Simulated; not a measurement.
# PtAl2, r2SCAN: a self-consistent calculation at fixed positions

Program: an electronic-structure code (development build), plane waves with its own PAW datasets. The cell matches entry 9009032 of the Crystallography Open Database, at 0.995 times its volume per atom.

## Input

Lengths are in Å, energies in eV and positions fractional. Keys for the starting density, mixing and convergence are left out.

```yaml
crystal:
  lattice:
    - [0.0, 2.9501491, 2.9501491]
    - [2.9501491, 0.0, 2.9501491]
    - [2.9501491, 2.9501491, 0.0]
  atoms:
    - { symbol: Pt, position: [0.0, 0.0, 0.0] }
    - { symbol: Al, position: [0.25, 0.25, 0.25] }
    - { symbol: Al, position: [0.75, 0.75, 0.75] }
kpoints:
  mp_grid: { grid: [5, 5, 5], shift: [0.0, 0.0, 0.0] }
magnetization:
  spin_polarized: false
scf:
  occupations: { method: fermi_dirac, width: 0.0377 }
  lower_state_search: "off"
hamiltonian:
  pseudopotentials: { kind: paw }
  xc: r2scan
basis:
  ecutwfc: 500
```

## Result

- Free energy: -13620.4345 eV per cell, -4540.1448 eV per atom (its zero depends on the PAW datasets)
- Energy extrapolated to zero smearing: -13620.4261 eV per cell
- Valence electrons: 24
- k-points at the start of the run: 10
- Spin: not polarised

Electrons near each atom are the smooth valence density's integral over a sphere (radii in Å: Pt 1.40, Al 1.40). The spheres may overlap, only waves up to 11 Å⁻¹ are summed, and the values aren't ionic charges.

| Atom | Electrons |
|---|---|
| Pt 1 | 17.39 |
| Al 2 | 2.30 |
| Al 3 | 2.30 |

Long-wave Fourier components of the smooth valence density, as its integral over the cell times exp(-iG·r), in electrons:

| h k l | d, Å | Re | Im |
|---|---|---|---|
| 0 0 1 | 3.406 | 12.1 | 0.00 |
| 0 1 0 | 3.406 | 12.1 | 0.00 |
| 1 0 0 | 3.406 | 12.1 | 0.00 |
| 1 1 1 | 3.406 | 12.1 | 0.00 |
| 0 1 1 | 2.950 | 9.84 | 0.00 |
| 1 0 1 | 2.950 | 9.84 | 0.00 |
| 1 1 0 | 2.950 | 9.84 | 0.00 |
| 0 1 -1 | 2.086 | 6.55 | 0.00 |
| 1 0 -1 | 2.086 | 6.55 | 0.00 |
| 1 1 2 | 2.086 | 6.55 | 0.00 |
| 1 2 1 | 2.086 | 6.55 | 0.00 |
| 1 -1 0 | 2.086 | 6.55 | 0.00 |
| 2 1 1 | 2.086 | 6.55 | 0.00 |
| 0 1 2 | 1.779 | 4.95 | 0.00 |

This state isn't known to be the ground state.
